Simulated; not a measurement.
# ScCu2S4Cs2, PBE: a self-consistent calculation at fixed positions

Program: an electronic-structure code (development build), plane waves with its own PAW datasets. The cell is a known structure type with other elements put in, at an estimated volume. It was generated, and needn't be a real material.

## Input

Lengths are in Å, energies in eV and positions fractional. Keys for the starting density, mixing and convergence are left out.

```yaml
crystal:
  lattice:
    - [0.0, 3.98427, 0.0]
    - [7.185738, -1.992135, 0.0]
    - [2.554633, 0.0, -7.038292]
  atoms:
    - { symbol: Sc, position: [0.0, 0.0, 0.0] }
    - { symbol: Cu, position: [0.31887, 0.63774, 0.9888] }
    - { symbol: Cu, position: [0.68113, 0.36226, 0.0112] }
    - { symbol: S, position: [0.4791, 0.9582, 0.7604] }
    - { symbol: S, position: [0.5209, 0.0418, 0.2396] }
    - { symbol: Cs, position: [0.13822, 0.27644, 0.4352] }
    - { symbol: Cs, position: [0.86178, 0.72356, 0.5648] }
    - { symbol: S, position: [0.2022, 0.4044, 0.8228] }
    - { symbol: S, position: [0.7978, 0.5956, 0.1772] }
kpoints:
  mp_grid: { grid: [5, 3, 3], shift: [0.5, 0.0, 0.0] }
magnetization:
  spin_polarized: false
scf:
  occupations: { method: methfessel_paxton, width: 0.013 }
  lower_state_search: "off"
hamiltonian:
  pseudopotentials: { kind: paw }
  xc: pbe
total_charge: -2
basis:
  ecutwfc: 420
```

## Result

- Free energy: -30325.8490 eV per cell, -3369.5388 eV per atom (its zero depends on the PAW datasets)
- Energy extrapolated to zero smearing: -30325.8490 eV per cell
- Valence electrons: 93
- k-points at the start of the run: 23
- Spin: not polarised

Electrons near each atom are the smooth valence density's integral over a sphere (radii in Å: Sc 1.40, Cu 1.40, S 1.32, Cs 1.40). The spheres may overlap, only waves up to 11 Å⁻¹ are summed, and the values aren't ionic charges.

| Atom | Electrons |
|---|---|
| Sc 1 | 9.55 |
| Cu 2 | 18.72 |
| Cu 3 | 18.72 |
| S 4 | 5.45 |
| S 5 | 5.45 |
| Cs 6 | 6.83 |
| Cs 7 | 6.83 |
| S 8 | 5.53 |
| S 9 | 5.53 |

Long-wave Fourier components of the smooth valence density, as its integral over the cell times exp(-iG·r), in electrons:

| h k l | d, Å | Re | Im |
|---|---|---|---|
| 0 0 1 | 7.038 | 37.8 | 0.00 |
| 0 1 0 | 6.755 | -14.3 | 0.00 |
| 0 1 1 | 6.003 | -19.1 | 0.00 |
| 0 1 -1 | 4.209 | -10.6 | 0.00 |
| 1 0 0 | 3.821 | -5.34 | 0.00 |
| 1 -1 0 | 3.821 | -5.34 | 0.00 |
| 0 1 2 | 3.677 | -11.5 | 0.00 |
| 0 2 1 | 3.554 | 4.72 | 0.00 |
| 0 0 2 | 3.519 | 32.2 | 0.00 |
| 1 0 1 | 3.503 | -3.76 | 0.00 |
| 1 -1 -1 | 3.503 | -3.76 | 0.00 |
| 0 2 0 | 3.377 | 3.08 | 0.00 |
| 1 0 -1 | 3.230 | -15.4 | 0.00 |
| 1 -1 1 | 3.230 | -15.4 | 0.00 |

This state isn't known to be the ground state.
